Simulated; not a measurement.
# Eu, PBE: a self-consistent calculation at fixed positions

Program: an electronic-structure code (development build), plane waves with its own PAW datasets. The system is an isolated atom, molecule or cluster in a periodic box.

## Input

Lengths are in Å, energies in eV and positions fractional. Keys for the starting density, mixing and convergence are left out.

```yaml
crystal:
  lattice:
    - [7.811392, 0.0, 0.0]
    - [0.0, 5.799014, 0.0]
    - [0.0, 0.0, 7.484798]
  atoms:
    - { symbol: Eu, position: [0.41268, 0.788445, 0.422365] }
kpoints:
  mp_grid: { grid: [1, 1, 1], shift: [0.0, 0.0, 0.0] }
magnetization:
  spin_polarized: false
scf:
  occupations: { method: fermi_dirac }
  lower_state_search: "off"
hamiltonian:
  pseudopotentials: { kind: paw }
  xc: pbe
basis:
  ecutwfc: 420
```

## Result

- Free energy: -8758.2369 eV per cell, -8758.2369 eV per atom (its zero depends on the PAW datasets)
- Energy extrapolated to zero smearing: -8757.7537 eV per cell
- Valence electrons: 17
- k-points at the start of the run: 1
- Spin: not polarised

Electrons near each atom are the smooth valence density's integral over a sphere (radii in Å: Eu 1.40). The spheres may overlap, only waves up to 11 Å⁻¹ are summed, and the values aren't ionic charges.

| Atom | Electrons |
|---|---|
| Eu 1 | 14.63 |

Long-wave Fourier components of the smooth valence density, as its integral over the cell times exp(-iG·r), in electrons:

| h k l | d, Å | Re | Im |
|---|---|---|---|
| 1 0 0 | 7.811 | -12.9 | -7.87 |
| 0 0 1 | 7.485 | -13.2 | -6.99 |
| 0 1 0 | 5.799 | 3.26 | 13.3 |
| 1 0 1 | 5.404 | 6.93 | 11.7 |
| 1 0 -1 | 5.404 | 13.6 | 0.83 |
| 1 1 0 | 4.656 | 3.82 | -12.1 |
| 1 -1 0 | 4.656 | -8.99 | 8.90 |
| 0 1 1 | 4.584 | 3.06 | -12.2 |
| 0 1 -1 | 4.584 | -8.37 | -9.36 |
| 1 1 1 | 3.954 | -8.37 | 8.21 |
| 1 1 -1 | 3.954 | 2.11 | 11.5 |
| 1 -1 1 | 3.954 | 11.2 | -3.38 |
| 1 -1 -1 | 3.954 | 3.49 | -11.2 |
| 2 0 0 | 3.906 | 5.38 | 10.5 |

This state isn't known to be the ground state.
